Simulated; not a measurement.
# KAlS2O8, r2SCAN: a self-consistent calculation at fixed positions

Program: an electronic-structure code (development build), plane waves with its own PAW datasets. The cell is strained, with displaced atoms. It was generated, and needn't be a real material.

## Input

Lengths are in Å, energies in eV and positions fractional. Keys for the starting density, mixing and convergence are left out.

```yaml
crystal:
  lattice:
    - [4.584733, 0.003163, -0.019246]
    - [-2.289627, 3.998112, 0.026717]
    - [-0.032554, 0.033386, 7.82519]
  atoms:
    - { symbol: K, position: [0.030744, 0.01587, 0.999345] }
    - { symbol: Al, position: [0.987218, 0.987615, 0.486071] }
    - { symbol: S, position: [0.358966, 0.691238, 0.2374] }
    - { symbol: S, position: [0.705343, 0.36475, 0.780857] }
    - { symbol: O, position: [0.344644, 0.689157, 0.02194] }
    - { symbol: O, position: [0.705807, 0.401934, 0.973836] }
    - { symbol: O, position: [0.272159, 0.334511, 0.302184] }
    - { symbol: O, position: [0.680971, 0.01155, 0.307352] }
    - { symbol: O, position: [0.023411, 0.698565, 0.333697] }
    - { symbol: O, position: [0.376324, 0.330264, 0.678126] }
    - { symbol: O, position: [0.981204, 0.647225, 0.689376] }
    - { symbol: O, position: [0.653897, 0.019272, 0.675737] }
kpoints:
  mp_grid: { grid: [5, 5, 3], shift: [0.5, 0.0, 0.0] }
magnetization:
  spin_polarized: false
scf:
  occupations: { method: fermi_dirac }
  lower_state_search: "off"
hamiltonian:
  pseudopotentials: { kind: paw }
  xc: r2scan
basis:
  ecutwfc: 500
```

## Result

- Free energy: -8438.8557 eV per cell, -703.2380 eV per atom (its zero depends on the PAW datasets)
- Energy extrapolated to zero smearing: -8438.8557 eV per cell
- Valence electrons: 72
- k-points at the start of the run: 38
- Spin: not polarised

Electrons near each atom are the smooth valence density's integral over a sphere (radii in Å: K 1.40, Al 1.40, S 1.32, O 0.95). The spheres may overlap, only waves up to 11 Å⁻¹ are summed, and the values aren't ionic charges.

| Atom | Electrons |
|---|---|
| K 1 | 7.95 |
| Al 2 | 2.24 |
| S 3 | 7.53 |
| S 4 | 8.44 |
| O 5 | 5.62 |
| O 6 | 5.84 |
| O 7 | 5.85 |
| O 8 | 5.81 |
| O 9 | 5.75 |
| O 10 | 5.76 |
| O 11 | 5.96 |
| O 12 | 5.67 |

Long-wave Fourier components of the smooth valence density, as the integral over the cell of the density times exp(-iG·r), in electrons:

| h k l | d, Å | Re | Im |
|---|---|---|---|
| 0 0 1 | 7.825 | 4.64 | -0.08 |
| 0 1 0 | 4.000 | -1.94 | 0.84 |
| 1 0 0 | 3.980 | 0.47 | 0.19 |
| 1 -1 0 | 3.975 | -1.99 | -1.35 |
| 0 0 2 | 3.912 | -9.80 | 0.28 |
| 0 1 1 | 3.574 | 5.12 | -1.95 |
| 1 -1 -1 | 3.561 | -8.59 | 0.44 |
| 1 0 -1 | 3.552 | 8.50 | 1.31 |
| 0 1 -1 | 3.549 | -7.40 | 3.37 |
| 1 0 1 | 3.543 | -7.93 | -1.99 |
| 1 -1 1 | 3.528 | 11.2 | -1.78 |
| 0 1 2 | 2.809 | 2.38 | 1.12 |
| 1 -1 -2 | 2.805 | 0.97 | -1.68 |
| 1 0 -2 | 2.794 | 4.90 | -4.39 |

This state isn't known to be the ground state.
